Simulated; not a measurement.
# ZnBr2, PBE: a self-consistent calculation at fixed positions

Program: an electronic-structure code (development build), plane waves with its own PAW datasets. The cell is strained, with displaced atoms. It was generated, and needn't be a real material.

## Input

Lengths are in Å, energies in eV and positions fractional. Keys for the starting density, mixing and convergence are left out.

```yaml
crystal:
  lattice:
    - [3.889739, 0.000553, -0.005634]
    - [-1.94439, 3.376608, -0.002986]
    - [-0.009293, -2.261926, 6.176418]
  atoms:
    - { symbol: Zn, position: [0.031796, 0.000598, 0.981004] }
    - { symbol: Br, position: [0.248043, 0.473641, 0.746916] }
    - { symbol: Br, position: [0.707064, 0.477875, 0.247151] }
kpoints:
  mp_grid: { grid: [5, 6, 3], shift: [0.5, 0.5, 0.5] }
magnetization:
  spin_polarized: false
scf:
  occupations: { method: fermi_dirac }
  lower_state_search: "off"
hamiltonian:
  pseudopotentials: { kind: paw }
  xc: pbe
basis:
  ecutwfc: 420
```

## Result

- Free energy: -8887.6936 eV per cell, -2962.5645 eV per atom (its zero depends on the PAW datasets)
- Energy extrapolated to zero smearing: -8887.6936 eV per cell
- Valence electrons: 26
- k-points at the start of the run: 45
- Spin: not polarised

Electrons near each atom are the smooth valence density's integral over a sphere (radii in Å: Zn 1.40, Br 1.40). The spheres may overlap, only waves up to 11 Å⁻¹ are summed, and the values aren't ionic charges.

| Atom | Electrons |
|---|---|
| Zn 1 | 10.90 |
| Br 2 | 6.06 |
| Br 3 | 6.03 |

Long-wave Fourier components of the smooth valence density, as its integral over the cell times exp(-iG·r), in electrons:

| h k l | d, Å | Re | Im |
|---|---|---|---|
| 0 0 1 | 6.173 | 10.6 | 1.22 |
| 0 1 -1 | 3.324 | 8.61 | -1.09 |
| 1 -1 0 | 3.316 | 9.55 | -1.72 |
| 1 0 0 | 3.314 | 7.71 | -1.86 |
| 1 0 -1 | 3.172 | 1.95 | -3.51 |
| 0 1 0 | 3.169 | 2.38 | -1.01 |
| 1 -1 1 | 3.166 | 2.37 | -0.72 |
| 0 0 2 | 3.086 | 2.28 | 1.79 |
| 0 1 -2 | 2.733 | 12.4 | -1.39 |
| 1 -1 -1 | 2.726 | 12.1 | -2.62 |
| 1 0 1 | 2.720 | 12.4 | 0.09 |
| 1 0 -2 | 2.498 | 7.21 | -3.17 |
| 1 -1 2 | 2.492 | 6.90 | 0.30 |
| 0 1 1 | 2.491 | 7.44 | 0.85 |

This state isn't known to be the ground state.
